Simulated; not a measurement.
# N4Ho2, PBEsol: a self-consistent calculation at fixed positions

Program: an electronic-structure code (development build), plane waves with its own PAW datasets. The cell is a known structure type with other elements put in, at an estimated volume. It was generated, and needn't be a real material.

## Input

Lengths are in Å, energies in eV and positions fractional. Keys for the starting density, mixing and convergence are left out.

```yaml
crystal:
  lattice:
    - [0.0, 3.34408, 3.34408]
    - [3.34408, 0.0, 3.34408]
    - [3.34408, 3.34408, 0.0]
  atoms:
    - { symbol: "N", position: [0.625, 0.625, 0.625] }
    - { symbol: "N", position: [0.125, 0.625, 0.625] }
    - { symbol: "N", position: [0.625, 0.625, 0.125] }
    - { symbol: "N", position: [0.625, 0.125, 0.625] }
    - { symbol: Ho, position: [0.0, 0.0, 0.0] }
    - { symbol: Ho, position: [0.25, 0.25, 0.25] }
kpoints:
  mp_grid: { grid: [5, 5, 5], shift: [0.0, 0.0, 0.0] }
magnetization:
  spin_polarized: false
scf:
  occupations: { method: fermi_dirac }
  lower_state_search: "off"
hamiltonian:
  pseudopotentials: { kind: paw }
  xc: pbesol
total_charge: 2
basis:
  ecutwfc: 420
```

## Result

- Free energy: -23945.7741 eV per cell, -3990.9624 eV per atom (its zero depends on the PAW datasets)
- Energy extrapolated to zero smearing: -23945.1604 eV per cell
- Valence electrons: 60
- k-points at the start of the run: 10
- Spin: not polarised

Electrons near each atom are the smooth valence density's integral over a sphere (radii in Å: N 1.02, Ho 1.40). The spheres may overlap, only waves up to 11 Å⁻¹ are summed, and the values aren't ionic charges.

| Atom | Electrons |
|---|---|
| N 1 | 4.17 |
| N 2 | 4.17 |
| N 3 | 4.17 |
| N 4 | 4.17 |
| Ho 5 | 18.73 |
| Ho 6 | 18.73 |

Long-wave Fourier components of the smooth valence density, as its integral over the cell times exp(-iG·r), in electrons:

| h k l | d, Å | Re | Im |
|---|---|---|---|
| 0 0 1 | 3.861 | 10.2 | -10.2 |
| 0 1 0 | 3.861 | 10.2 | -10.2 |
| 1 0 0 | 3.861 | 10.2 | -10.2 |
| 1 1 1 | 3.861 | 10.2 | 10.2 |
| 1 2 1 | 2.365 | 22.1 | 0.00 |
| 2 1 1 | 2.365 | 22.1 | 0.00 |
| 0 1 -1 | 2.365 | 22.1 | 0.00 |
| 1 0 -1 | 2.365 | 22.1 | 0.00 |
| 1 1 2 | 2.365 | 22.1 | 0.00 |
| 1 -1 0 | 2.365 | 22.1 | 0.00 |
| 1 1 -1 | 2.017 | 12.2 | -12.2 |
| 1 2 0 | 2.017 | 12.2 | 12.2 |
| 2 1 0 | 2.017 | 12.2 | 12.2 |
| 2 2 1 | 2.017 | 12.2 | -12.2 |

This state isn't known to be the ground state.
